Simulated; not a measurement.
# Pd4I2Ca4, revPBE: a self-consistent calculation at fixed positions

Program: an electronic-structure code (development build), plane waves with its own PAW datasets. The cell is disordered. It was generated, and needn't be a real material.

## Input

Lengths are in Å, energies in eV and positions fractional. Keys for the starting density, mixing and convergence are left out.

```yaml
crystal:
  lattice:
    - [6.251335, -0.501639, -0.395614]
    - [0.368048, 6.615867, -0.043248]
    - [1.97956, -0.930005, 7.779396]
  atoms:
    - { symbol: Pd, position: [0.206502, 0.196386, 0.587093] }
    - { symbol: Pd, position: [0.884131, 0.839979, 0.464954] }
    - { symbol: Pd, position: [0.307509, 0.566719, 0.97068] }
    - { symbol: Pd, position: [0.240998, 0.763629, 0.663263] }
    - { symbol: I, position: [0.908621, 0.822522, 0.987571] }
    - { symbol: I, position: [0.597285, 0.014819, 0.793509] }
    - { symbol: Ca, position: [0.472562, 0.492163, 0.320178] }
    - { symbol: Ca, position: [0.435148, 0.974433, 0.199184] }
    - { symbol: Ca, position: [0.980353, 0.26423, 0.195304] }
    - { symbol: Ca, position: [0.768111, 0.47168, 0.708917] }
kpoints:
  mp_grid: { grid: [3, 3, 3], shift: [0.5, 0.0, 0.0] }
magnetization:
  spin_polarized: false
scf:
  occupations: { method: fermi_dirac }
  lower_state_search: "off"
hamiltonian:
  pseudopotentials: { kind: paw }
  xc: revpbe
basis:
  ecutwfc: 420
```

## Result

- Free energy: -50232.8768 eV per cell, -5023.2877 eV per atom (its zero depends on the PAW datasets)
- Energy extrapolated to zero smearing: -50232.7763 eV per cell
- Valence electrons: 146
- k-points at the start of the run: 14
- Spin: not polarised

Electrons near each atom are the smooth valence density's integral over a sphere (radii in Å: Pd 1.40, I 1.40, Ca 1.40). The spheres may overlap, only waves up to 11 Å⁻¹ are summed, and the values aren't ionic charges.

| Atom | Electrons |
|---|---|
| Pd 1 | 16.96 |
| Pd 2 | 16.96 |
| Pd 3 | 17.05 |
| Pd 4 | 17.00 |
| I 5 | 15.09 |
| I 6 | 15.07 |
| Ca 7 | 8.33 |
| Ca 8 | 8.34 |
| Ca 9 | 8.31 |
| Ca 10 | 8.28 |

Long-wave Fourier components of the smooth valence density, as its integral over the cell times exp(-iG·r), in electrons:

| h k l | d, Å | Re | Im |
|---|---|---|---|
| 0 0 1 | 7.886 | -3.69 | 22.6 |
| 0 1 0 | 6.588 | 13.0 | 24.5 |
| 1 0 0 | 6.167 | 5.29 | -15.2 |
| 1 0 1 | 5.382 | -2.05 | 0.73 |
| 0 1 -1 | 5.339 | -1.06 | 2.11 |
| 0 1 1 | 4.813 | -18.1 | 14.3 |
| 1 -1 0 | 4.510 | 9.96 | 6.69 |
| 1 1 0 | 4.494 | 0.67 | 21.4 |
| 1 0 -1 | 4.462 | -15.4 | 7.27 |
| 1 -1 1 | 4.329 | -11.2 | -0.06 |
| 1 1 1 | 4.023 | 1.01 | 14.3 |
| 0 0 2 | 3.943 | 6.69 | -11.8 |
| 1 1 -1 | 3.796 | 10.5 | 16.4 |
| 1 0 2 | 3.654 | 2.91 | -16.9 |

This state isn't known to be the ground state.
